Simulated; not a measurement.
# O8Zn2Mn4, PBE +U: a self-consistent calculation at fixed positions

Program: an electronic-structure code (development build), plane waves with its own PAW datasets. The cell is a known structure type with other elements put in, at an estimated volume. It was generated, and needn't be a real material.

## Input

Lengths are in Å, energies in eV and positions fractional. Keys for the starting density, mixing and convergence are left out.

```yaml
crystal:
  lattice:
    - [0.0, 4.34376187, 4.34376187]
    - [4.34376187, 0.0, 4.34376187]
    - [4.34376187, 4.34376187, 0.0]
  atoms:
    - { symbol: O, position: [0.385, 0.385, 0.385] }
    - { symbol: O, position: [0.405, 0.865, 0.865] }
    - { symbol: O, position: [0.385, 0.385, 0.845] }
    - { symbol: O, position: [0.865, 0.405, 0.865] }
    - { symbol: O, position: [0.845, 0.385, 0.385] }
    - { symbol: O, position: [0.865, 0.865, 0.865] }
    - { symbol: O, position: [0.385, 0.845, 0.385] }
    - { symbol: O, position: [0.865, 0.865, 0.405] }
    - { symbol: Zn, position: [0.0, 0.0, 0.0] }
    - { symbol: Zn, position: [0.25, 0.25, 0.25] }
    - { symbol: Mn, position: [0.625, 0.625, 0.625] }
    - { symbol: Mn, position: [0.125, 0.625, 0.625] }
    - { symbol: Mn, position: [0.625, 0.625, 0.125] }
    - { symbol: Mn, position: [0.625, 0.125, 0.625] }
kpoints:
  mp_grid: { grid: [4, 4, 4], shift: [0.0, 0.0, 0.0] }
magnetization:
  spin_polarized: true
scf:
  occupations: { method: methfessel_paxton, width: 0.2441 }
hamiltonian:
  pseudopotentials: { kind: paw }
  xc: pbe
  hubbard:
    projectors: all-electron-ortho-atomic
    sites: [{ species: Mn, l: d, u_eff: 5.03 }]
basis:
  ecutwfc: 420
```

## Result

- Free energy: -26766.4682 eV per cell, -1911.8906 eV per atom (its zero depends on the PAW datasets)
- Energy extrapolated to zero smearing: -26766.4651 eV per cell
- Valence electrons: 132
- k-points at the start of the run: 8
- Spin: collinear
- Total spin moment of the cell: about 16.0 μB

Electrons near each atom are the smooth valence density's integral over a sphere (radii in Å: O 0.95, Zn 1.40, Mn 1.40). The spheres may overlap, only waves up to 11 Å⁻¹ are summed, and the values aren't ionic charges. The spin moments are the program's own, from other spheres that don't overlap.

| Atom | Electrons | Spin moment, μB |
|---|---|---|
| O 1 | 5.66 | -0.18 |
| O 2 | 5.66 | -0.18 |
| O 3 | 5.66 | -0.18 |
| O 4 | 5.66 | -0.18 |
| O 5 | 5.66 | -0.18 |
| O 6 | 5.66 | -0.18 |
| O 7 | 5.66 | -0.18 |
| O 8 | 5.66 | -0.18 |
| Zn 9 | 11.48 | 0.00 |
| Zn 10 | 11.48 | 0.00 |
| Mn 11 | 14.48 | 3.82 |
| Mn 12 | 14.48 | 3.82 |
| Mn 13 | 14.48 | 3.82 |
| Mn 14 | 14.48 | 3.82 |

Long-wave Fourier components of the smooth valence density, as the integral over the cell of the density times exp(-iG·r), in electrons:

| h k l | d, Å | Re | Im |
|---|---|---|---|
| 0 0 1 | 5.016 | -10.6 | 10.6 |
| 0 1 0 | 5.016 | -10.6 | 10.6 |
| 1 0 0 | 5.016 | -10.6 | 10.6 |
| 1 1 1 | 5.016 | -10.6 | -10.6 |
| 0 1 -1 | 3.071 | 17.5 | 0.00 |
| 1 0 -1 | 3.071 | 17.5 | 0.00 |
| 1 1 2 | 3.071 | 17.5 | 0.00 |
| 1 2 1 | 3.071 | 17.5 | 0.00 |
| 1 -1 0 | 3.071 | 17.5 | 0.00 |
| 2 1 1 | 3.071 | 17.5 | 0.00 |
| 0 1 2 | 2.619 | 20.4 | 20.4 |
| 0 2 1 | 2.619 | 20.4 | 20.4 |
| 1 0 2 | 2.619 | 20.4 | 20.4 |
| 1 2 2 | 2.619 | 20.4 | -20.4 |

This state isn't known to be the ground state.
